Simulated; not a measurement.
# Cl2Mg, a composed functional: a self-consistent calculation at fixed positions

Program: an electronic-structure code (development build), plane waves with its own PAW datasets. The cell matches entry 1534338 of the Crystallography Open Database, at 0.981 times its volume per atom.

## Input

Lengths are in Å, energies in eV and positions fractional. Keys for the starting density, mixing and convergence are left out.

```yaml
crystal:
  lattice:
    - [1.78574423, 1.03100279, 5.82498344]
    - [-1.78574423, 1.03100279, 5.82498344]
    - [0.0, -2.06199564, 5.82498344]
  atoms:
    - { symbol: Cl, position: [0.273, 0.273, 0.273] }
    - { symbol: Cl, position: [0.727, 0.727, 0.727] }
    - { symbol: Mg, position: [0.0, 0.0, 0.0] }
kpoints:
  mp_grid: { grid: [6, 6, 6], shift: [0.0, 0.0, 0.0] }
magnetization:
  spin_polarized: false
scf:
  occupations: { method: fermi_dirac }
  lower_state_search: "off"
hamiltonian:
  pseudopotentials: { kind: paw }
  xc: { exchange: { slater: 0.56, rpw86: 0.44 }, correlation: pbe }
basis:
  ecutwfc: 420
```

## Result

- Free energy: -4026.0956 eV per cell, -1342.0319 eV per atom (its zero depends on the PAW datasets)
- Energy extrapolated to zero smearing: -4026.0956 eV per cell
- Valence electrons: 24
- k-points at the start of the run: 32
- Spin: not polarised

Electrons near each atom are the smooth valence density's integral over a sphere (radii in Å: Cl 1.28, Mg 1.40). The spheres may overlap, only waves up to 11 Å⁻¹ are summed, and the values aren't ionic charges.

| Atom | Electrons |
|---|---|
| Cl 1 | 6.38 |
| Cl 2 | 6.38 |
| Mg 3 | 9.70 |

Long-wave Fourier components of the smooth valence density, as its integral over the cell times exp(-iG·r), in electrons:

| h k l | d, Å | Re | Im |
|---|---|---|---|
| 1 1 1 | 5.825 | 13.7 | 0.00 |
| 0 0 1 | 3.046 | 6.06 | 0.00 |
| 0 1 0 | 3.046 | 6.06 | 0.00 |
| 1 0 0 | 3.046 | 6.06 | 0.00 |
| 0 1 1 | 2.916 | 0.49 | 0.00 |
| 1 0 1 | 2.916 | 0.49 | 0.00 |
| 1 1 0 | 2.916 | 0.49 | 0.00 |
| 2 2 2 | 2.913 | 2.82 | 0.00 |
| 1 1 2 | 2.524 | 10.9 | 0.00 |
| 1 2 1 | 2.524 | 10.9 | 0.00 |
| 2 1 1 | 2.524 | 10.9 | 0.00 |
| 1 2 2 | 2.316 | 3.31 | 0.00 |
| 2 1 2 | 2.316 | 3.31 | 0.00 |
| 2 2 1 | 2.316 | 3.31 | 0.00 |

This state isn't known to be the ground state.
